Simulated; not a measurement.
# CaZn3, PBE0: a self-consistent calculation at fixed positions

Program: an electronic-structure code (development build), plane waves with its own PAW datasets. The cell is a known structure type with other elements put in, at an estimated volume. It was generated, and needn't be a real material.

## Input

Lengths are in Å, energies in eV and positions fractional. Keys for the starting density, mixing and convergence are left out.

```yaml
crystal:
  lattice:
    - [4.050686, 0.0, 0.0]
    - [0.0, 4.050686, 0.0]
    - [0.0, 0.0, 4.050686]
  atoms:
    - { symbol: Ca, position: [0.0, 0.0, 0.0] }
    - { symbol: Zn, position: [0.0, 0.5, 0.5] }
    - { symbol: Zn, position: [0.5, 0.0, 0.5] }
    - { symbol: Zn, position: [0.5, 0.5, 0.0] }
kpoints:
  mp_grid: { grid: [3, 3, 3], shift: [0, 0, 0] }
magnetization:
  spin_polarized: false
scf:
  occupations: { method: fermi_dirac }
hamiltonian:
  pseudopotentials: { kind: paw }
  xc: pbe0
basis:
  ecutwfc: 420
```

## Result

The hybrid ran on the mesh above. Its free energy and density were then corrected to a 5×5×5 mesh, by adding the change that a PBE run showed between the two meshes.

- Free energy: -11774.3634 eV per cell, -2943.5908 eV per atom (its zero depends on the PAW datasets)
- Valence electrons: 46
- k-points at the start of the run: 4
- Spin: not polarised

Electrons near each atom are the smooth valence density's integral over a sphere (radii in Å: Ca 1.40, Zn 1.40). The spheres may overlap, only waves up to 11 Å⁻¹ are summed, and the values aren't ionic charges.

| Atom | Electrons |
|---|---|
| Ca 1 | 8.58 |
| Zn 2 | 11.21 |
| Zn 3 | 11.21 |
| Zn 4 | 11.21 |

Long-wave Fourier components of the smooth valence density, as its integral over the cell times exp(-iG·r), in electrons:

| h k l | d, Å | Re | Im |
|---|---|---|---|
| 0 0 1 | 4.051 | -2.72 | 0.00 |
| 0 1 0 | 4.051 | -2.72 | 0.00 |
| 1 0 0 | 4.051 | -2.72 | 0.00 |
| 0 1 1 | 2.864 | -2.86 | 0.00 |
| 0 1 -1 | 2.864 | -2.86 | 0.00 |
| 1 0 1 | 2.864 | -2.86 | 0.00 |
| 1 0 -1 | 2.864 | -2.86 | 0.00 |
| 1 1 0 | 2.864 | -2.86 | 0.00 |
| 1 -1 0 | 2.864 | -2.86 | 0.00 |
| 1 1 1 | 2.339 | 26.0 | 0.00 |
| 1 1 -1 | 2.339 | 26.0 | 0.00 |
| 1 -1 1 | 2.339 | 26.0 | 0.00 |
| 1 -1 -1 | 2.339 | 26.0 | 0.00 |
| 0 0 2 | 2.025 | 23.1 | 0.00 |

This state isn't known to be the ground state.
